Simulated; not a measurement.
# C3NH9, PBE: a self-consistent calculation at fixed positions

Program: an electronic-structure code (development build), plane waves with its own PAW datasets. The system is an isolated atom, molecule or cluster in a periodic box.

## Input

Lengths are in Å, energies in eV and positions fractional. Keys for the starting density, mixing and convergence are left out.

```yaml
crystal:
  lattice:
    - [12.379071, 0.0, 0.0]
    - [0.0, 12.761662, 0.0]
    - [0.0, 0.0, 13.008334]
  atoms:
    - { symbol: C, position: [0.543220845, 0.553995642, 0.463291785] }
    - { symbol: C, position: [0.432197198, 0.57846526, 0.429099238] }
    - { symbol: C, position: [0.532080281, 0.539025405, 0.588412601] }
    - { symbol: "N", position: [0.49788594, 0.432092192, 0.59343892] }
    - { symbol: H, position: [0.58621893, 0.505345553, 0.429214286] }
    - { symbol: H, position: [0.590367324, 0.625534168, 0.463241658] }
    - { symbol: H, position: [0.390314392, 0.498620677, 0.418467762] }
    - { symbol: H, position: [0.38603919, 0.620080793, 0.49052605] }
    - { symbol: H, position: [0.436564609, 0.623987359, 0.367364999] }
    - { symbol: H, position: [0.61396081, 0.527215135, 0.622082866] }
    - { symbol: H, position: [0.492754619, 0.590489553, 0.632635001] }
    - { symbol: H, position: [0.537973084, 0.374465832, 0.557709881] }
    - { symbol: H, position: [0.419931286, 0.42798139, 0.568981333] }
kpoints:
  mp_grid: { grid: [1, 1, 1], shift: [0.0, 0.0, 0.0] }
magnetization:
  spin_polarized: false
scf:
  occupations: { method: fermi_dirac }
  lower_state_search: "off"
hamiltonian:
  pseudopotentials: { kind: paw }
  xc: pbe
basis:
  ecutwfc: 420
```

## Result

- Free energy: -1279.5834 eV per cell, -98.4295 eV per atom (its zero depends on the PAW datasets)
- Energy extrapolated to zero smearing: -1279.5834 eV per cell
- Valence electrons: 26
- k-points at the start of the run: 1
- Spin: not polarised

Electrons near each atom are the smooth valence density's integral over a sphere (radii in Å: C 1.06, N 1.02, H 0.66). The spheres may overlap, only waves up to 11 Å⁻¹ are summed, and the values aren't ionic charges.

| Atom | Electrons |
|---|---|
| C 1 | 4.80 |
| C 2 | 4.73 |
| C 3 | 4.74 |
| N 4 | 5.55 |
| H 5 | 1.11 |
| H 6 | 0.90 |
| H 7 | 0.81 |
| H 8 | 0.85 |
| H 9 | 1.01 |
| H 10 | 0.87 |
| H 11 | 1.00 |
| H 12 | 0.99 |
| H 13 | 0.98 |

Long-wave Fourier components of the smooth valence density, as its integral over the cell times exp(-iG·r), in electrons:

| h k l | d, Å | Re | Im |
|---|---|---|---|
| 0 0 1 | 13.008 | -22.1 | 2.52 |
| 0 1 0 | 12.762 | -22.7 | 3.67 |
| 1 0 0 | 12.379 | -23.5 | -0.11 |
| 0 1 1 | 9.110 | 21.7 | -5.66 |
| 0 1 -1 | 9.110 | 16.9 | -0.84 |
| 1 0 1 | 8.967 | 18.5 | -2.58 |
| 1 0 -1 | 8.967 | 21.3 | 2.73 |
| 1 1 0 | 8.886 | 20.9 | -3.12 |
| 1 -1 0 | 8.886 | 20.2 | 2.91 |
| 1 1 1 | 7.337 | -18.7 | 4.71 |
| 1 1 -1 | 7.337 | -16.7 | 0.82 |
| 1 -1 1 | 7.337 | -13.8 | 0.50 |
| 1 -1 -1 | 7.337 | -20.6 | -5.65 |
| 0 0 2 | 6.504 | 12.5 | -3.23 |

This state isn't known to be the ground state.
